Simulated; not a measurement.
# Te2Rh4Se4, PBEsol with spin-orbit coupling: a self-consistent calculation at fixed positions

Program: an electronic-structure code (development build), plane waves with its own PAW datasets. The cell is a known structure type with other elements put in, at an estimated volume. It was generated, and needn't be a real material.

## Input

Lengths are in Å, energies in eV and positions fractional. Keys for the starting density, mixing and convergence are left out.

```yaml
crystal:
  lattice:
    - [0.0, 7.144222, 0.0]
    - [7.144222, 0.0, 0.0]
    - [3.572111, 3.572111, -5.273796]
  atoms:
    - { symbol: Te, position: [0.021, 0.021, 0.958] }
    - { symbol: Te, position: [0.771, 0.271, 0.458] }
    - { symbol: Rh, position: [0.61, 0.41, 0.18] }
    - { symbol: Rh, position: [0.16, 0.46, 0.68] }
    - { symbol: Rh, position: [0.21, 0.41, 0.18] }
    - { symbol: Rh, position: [0.16, 0.86, 0.68] }
    - { symbol: Se, position: [0.95, 0.67, 0.66] }
    - { symbol: Se, position: [0.42, 0.64, 0.16] }
    - { symbol: Se, position: [0.39, 0.67, 0.66] }
    - { symbol: Se, position: [0.42, 0.2, 0.16] }
kpoints:
  mp_grid: { grid: [3, 3, 4], shift: [0.0, 0.0, 0.5] }
magnetization:
  noncollinear: true
  spin_orbit: true
scf:
  occupations: { method: fermi_dirac }
hamiltonian:
  pseudopotentials: { kind: paw_fr }
  xc: pbesol
basis:
  ecutwfc: 420
```

## Result

- Free energy: -60862.9581 eV per cell, -6086.2958 eV per atom (its zero depends on the PAW datasets)
- Energy extrapolated to zero smearing: -60862.7800 eV per cell
- Valence electrons: 164
- k-points at the start of the run: 12
- Spin: spinor wavefunctions, with every site's spin moment under 0.01 μB

Electrons near each atom are the smooth valence density's integral over a sphere (radii in Å: Te 1.40, Rh 1.40, Se 1.40). The spheres may overlap, only waves up to 11 Å⁻¹ are summed, and the values aren't ionic charges.

| Atom | Electrons |
|---|---|
| Te 1 | 14.08 |
| Te 2 | 14.08 |
| Rh 3 | 16.75 |
| Rh 4 | 16.75 |
| Rh 5 | 16.75 |
| Rh 6 | 16.75 |
| Se 7 | 15.64 |
| Se 8 | 15.64 |
| Se 9 | 15.64 |
| Se 10 | 15.64 |

Long-wave Fourier components of the smooth valence density, as its integral over the cell times exp(-iG·r), in electrons:

| h k l | d, Å | Re | Im |
|---|---|---|---|
| 0 1 0 | 5.915 | -36.7 | -1.18 |
| 0 1 1 | 5.915 | -36.7 | 1.18 |
| 1 0 0 | 5.915 | 1.18 | -36.7 |
| 1 0 1 | 5.915 | 1.18 | 36.7 |
| 1 1 0 | 3.648 | 32.2 | 15.8 |
| 1 1 2 | 3.648 | 32.2 | -15.8 |
| 1 -1 1 | 3.648 | 32.2 | -15.8 |
| 1 -1 -1 | 3.648 | 32.2 | 15.8 |
| 0 2 1 | 3.572 | 27.8 | 0.00 |
| 2 0 1 | 3.572 | 27.8 | 0.00 |
| 0 1 2 | 3.155 | 44.4 | 21.5 |
| 0 1 -1 | 3.155 | 44.4 | -21.5 |
| 1 0 2 | 3.155 | -21.5 | 44.4 |
| 1 0 -1 | 3.155 | -21.5 | -44.4 |

This state isn't known to be the ground state.
